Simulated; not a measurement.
# Tl6IPtO2, a composed functional: a self-consistent calculation at fixed positions

Program: an electronic-structure code (development build), plane waves with its own PAW datasets. The cell is a crystal's, with a point defect. It was generated, and needn't be a real material.

## Input

Lengths are in Å, energies in eV and positions fractional. Keys for the starting density, mixing and convergence are left out.

```yaml
crystal:
  lattice:
    - [3.59605, 6.153855, 0.004282]
    - [-3.243404, 5.950254, 0.054765]
    - [-0.044925, 0.030338, 6.174063]
  atoms:
    - { symbol: Tl, position: [0.118481, 0.214687, 0.237226] }
    - { symbol: Tl, position: [0.84858, 0.297051, 0.764381] }
    - { symbol: Tl, position: [0.679075, 0.156196, 0.231459] }
    - { symbol: Tl, position: [0.818822, 0.852275, 0.740479] }
    - { symbol: Tl, position: [0.156771, 0.692865, 0.251292] }
    - { symbol: Tl, position: [0.324297, 0.799051, 0.739875] }
    - { symbol: I, position: [0.679045, 0.614516, 0.239055] }
    - { symbol: Pt, position: [0.30746, 0.370576, 0.771108] }
    - { symbol: O, position: [0.982154, 0.975851, 0.981066] }
    - { symbol: O, position: [0.012897, 0.968144, 0.485438] }
kpoints:
  mp_grid: { grid: [3, 3, 3], shift: [0.0, 0.5, 0.0] }
magnetization:
  spin_polarized: false
scf:
  occupations: { method: cold, width: 0.0178 }
  lower_state_search: "off"
hamiltonian:
  pseudopotentials: { kind: paw }
  xc: { exchange: pbe, correlation: vwn5 }
basis:
  ecutwfc: 420
```

## Result

- Free energy: -90583.2373 eV per cell, -9058.3237 eV per atom (its zero depends on the PAW datasets)
- Energy extrapolated to zero smearing: -90583.2376 eV per cell
- Valence electrons: 125
- k-points at the start of the run: 14
- Spin: not polarised

Electrons near each atom are the smooth valence density's integral over a sphere (radii in Å: Tl 1.40, I 1.40, Pt 1.40, O 0.95). The spheres may overlap, only waves up to 11 Å⁻¹ are summed, and the values aren't ionic charges.

| Atom | Electrons |
|---|---|
| Tl 1 | 11.27 |
| Tl 2 | 11.29 |
| Tl 3 | 11.28 |
| Tl 4 | 11.28 |
| Tl 5 | 11.34 |
| Tl 6 | 11.25 |
| I 7 | 15.20 |
| Pt 8 | 16.72 |
| O 9 | 5.66 |
| O 10 | 5.63 |

Long-wave Fourier components of the smooth valence density, as its integral over the cell times exp(-iG·r), in electrons:

| h k l | d, Å | Re | Im |
|---|---|---|---|
| 0 0 1 | 6.173 | 4.78 | 1.30 |
| 1 0 0 | 6.103 | 14.5 | 0.97 |
| 1 1 0 | 6.044 | 15.7 | 4.38 |
| 0 1 0 | 5.802 | 0.35 | -0.62 |
| 1 0 -1 | 4.358 | -11.7 | 3.37 |
| 1 1 1 | 4.341 | -12.6 | 0.86 |
| 1 0 1 | 4.322 | 10.6 | -0.83 |
| 1 1 -1 | 4.296 | 11.1 | 1.25 |
| 0 1 1 | 4.266 | 1.18 | -2.42 |
| 0 1 -1 | 4.191 | -4.95 | -6.46 |
| 2 1 0 | 3.563 | 18.3 | 0.19 |
| 1 -1 0 | 3.415 | 14.7 | 7.95 |
| 1 2 0 | 3.384 | 14.7 | 12.7 |
| 2 1 1 | 3.088 | 3.23 | 2.75 |

This state isn't known to be the ground state.
